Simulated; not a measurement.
# Si2Co3Ho, PBE: a self-consistent calculation at fixed positions

Program: an electronic-structure code (development build), plane waves with its own PAW datasets. The cell is a known structure type with other elements put in, then strained and with its atoms displaced. It was generated, and needn't be a real material.

## Input

Lengths are in Å, energies in eV and positions fractional. Keys for the starting density, mixing and convergence are left out.

```yaml
crystal:
  lattice:
    - [2.636737, 4.661348, 0.039483]
    - [-2.694258, 4.694558, 0.033168]
    - [0.003961, 0.026311, 3.311848]
  atoms:
    - { symbol: Si, position: [0.310958, 0.332744, 0.988792] }
    - { symbol: Si, position: [0.680384, 0.676258, 0.965154] }
    - { symbol: Co, position: [0.464599, 0.496465, 0.505308], spin: 3, spin_axis: [-0.20289, -0.88956, 0.4093] }
    - { symbol: Co, position: [0.524749, 0.986837, 0.536916], spin: 3, spin_axis: [-0.79692, 0.27088, 0.53994] }
    - { symbol: Co, position: [0.970183, 0.497672, 0.530705], spin: 3, spin_axis: [0.68499, 0.7112, 0.15807] }
    - { symbol: Ho, position: [0.986712, 0.013153, 0.013301], spin: 4, spin_axis: [-0.44314, 0.75275, -0.48682] }
kpoints:
  mp_grid: { grid: [4, 4, 5], shift: [0.5, 0.0, 0.0] }
magnetization:
  noncollinear: true
  spin_orbit: false
scf:
  occupations: { method: fermi_dirac }
hamiltonian:
  pseudopotentials: { kind: paw }
  xc: pbe
basis:
  ecutwfc: 420
```

## Result

- Free energy: -27971.8566 eV per cell, -4661.9761 eV per atom (its zero depends on the PAW datasets)
- Energy extrapolated to zero smearing: -27971.7794 eV per cell
- Valence electrons: 80
- k-points at the start of the run: 80
- Spin: spinor wavefunctions
- Total spin moment of the cell: about (-1.6, 2.9, -1.8) μB

Electrons near each atom are the smooth valence density's integral over a sphere (radii in Å: Si 1.40, Co 1.39, Ho 1.40). The spheres may overlap, only waves up to 11 Å⁻¹ are summed, and the values aren't ionic charges. The spin moments are the program's own, under a smooth weight round each atom that overlaps its neighbours', so an atom can show some of a neighbour's spin and they needn't add up to the total.

| Atom | Electrons | Spin moment (x, y, z), μB |
|---|---|---|
| Si 1 | 4.13 | 0.00, 0.00, 0.00 |
| Si 2 | 4.55 | 0.00, 0.00, 0.00 |
| Co 3 | 17.06 | -0.01, 0.02, -0.01 |
| Co 4 | 17.33 | -0.01, 0.01, -0.01 |
| Co 5 | 17.47 | 0.00, 0.01, 0.00 |
| Ho 6 | 18.90 | -1.56, 2.71, -1.75 |

Long-wave Fourier components of the smooth valence density, as its integral over the cell times exp(-iG·r), in electrons:

| h k l | d, Å | Re | Im |
|---|---|---|---|
| 1 1 0 | 4.677 | -0.99 | 1.75 |
| 0 1 0 | 4.656 | -0.27 | -0.65 |
| 1 0 0 | 4.607 | 0.42 | 3.19 |
| 0 0 1 | 3.312 | -22.1 | 5.38 |
| 1 1 1 | 2.723 | 23.4 | -7.28 |
| 1 2 0 | 2.706 | 2.10 | -1.87 |
| 0 1 1 | 2.706 | 23.4 | -2.68 |
| 1 0 1 | 2.702 | 22.6 | -2.37 |
| 0 1 -1 | 2.692 | 24.1 | -0.44 |
| 1 1 -1 | 2.683 | 22.6 | 4.49 |
| 2 1 0 | 2.677 | 3.69 | -11.6 |
| 1 0 -1 | 2.676 | 24.0 | 1.63 |
| 1 -1 0 | 2.665 | 1.94 | 5.21 |
| 2 2 0 | 2.339 | 41.0 | 7.90 |

This state isn't known to be the ground state. An open f shell has many self-consistent states, and a run often ends in a higher one.
